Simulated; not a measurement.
# Sc2Ru2, PBE with spin-orbit coupling: a self-consistent calculation at fixed positions

Program: an electronic-structure code (development build), plane waves with its own PAW datasets. The cell matches entry 1523180 of the Crystallography Open Database, at 1.022 times its volume per atom.

## Input

Lengths are in Å, energies in eV and positions fractional. Keys for the starting density, mixing and convergence are left out.

```yaml
crystal:
  lattice:
    - [3.22607595, 0.0, 3.22607595]
    - [0.0, 3.22607595, 0.0]
    - [3.22607595, 0.0, -3.22607595]
  atoms:
    - { symbol: Sc, position: [0.0, 0.5, 0.5] }
    - { symbol: Sc, position: [0.5, 0.5, 0.0] }
    - { symbol: Ru, position: [0.0, 0.0, 0.0], spin: 2, spin_axis: [0.70711, 0.0, -0.70711] }
    - { symbol: Ru, position: [0.5, 0.0, 0.5], spin: 2, spin_axis: [0.70711, 0.0, -0.70711] }
kpoints:
  mp_grid: { grid: [4, 6, 4], shift: [0.5, 0.0, 0.5] }
magnetization:
  noncollinear: true
  spin_orbit: true
scf:
  occupations: { method: cold, width: 0.0651 }
hamiltonian:
  pseudopotentials: { kind: paw_fr }
  xc: pbe
basis:
  ecutwfc: 420
```

## Result

- Free energy: -16034.3246 eV per cell, -4008.5811 eV per atom (its zero depends on the PAW datasets)
- Energy extrapolated to zero smearing: -16034.3246 eV per cell
- Valence electrons: 54
- k-points at the start of the run: 16
- Spin: spinor wavefunctions
- Total spin moment of the cell: about (0.1, 0.0, -0.1) μB

Electrons near each atom are the smooth valence density's integral over a sphere (radii in Å: Sc 1.40, Ru 1.40). The spheres may overlap, only waves up to 11 Å⁻¹ are summed, and the values aren't ionic charges. The spin moments are the program's own, under a smooth weight round each atom that overlaps its neighbours', so an atom can show some of a neighbour's spin and they needn't add up to the total.

| Atom | Electrons | Spin moment (x, y, z), μB |
|---|---|---|
| Sc 1 | 9.82 | 0.00, 0.00, 0.00 |
| Sc 2 | 9.82 | 0.00, 0.00, 0.00 |
| Ru 3 | 15.15 | 0.06, 0.00, -0.06 |
| Ru 4 | 15.15 | 0.06, 0.00, -0.06 |

Long-wave Fourier components of the smooth valence density, as its integral over the cell times exp(-iG·r), in electrons:

| h k l | d, Å | Re | Im |
|---|---|---|---|
| 0 1 0 | 3.226 | 7.17 | 0.00 |
| 1 0 1 | 3.226 | 7.16 | 0.00 |
| 1 0 -1 | 3.226 | 7.16 | 0.00 |
| 0 0 2 | 2.281 | 23.7 | 0.00 |
| 1 1 1 | 2.281 | 23.7 | 0.00 |
| 1 1 -1 | 2.281 | 23.7 | 0.00 |
| 1 -1 1 | 2.281 | 23.7 | 0.00 |
| 1 -1 -1 | 2.281 | 23.7 | 0.00 |
| 2 0 0 | 2.281 | 23.7 | 0.00 |
| 0 1 2 | 1.863 | 2.79 | 0.00 |
| 0 1 -2 | 1.863 | 2.79 | 0.00 |
| 2 1 0 | 1.863 | 2.79 | 0.00 |
| 2 -1 0 | 1.863 | 2.79 | 0.00 |
| 0 2 0 | 1.613 | 13.0 | 0.00 |

This state isn't known to be the ground state.
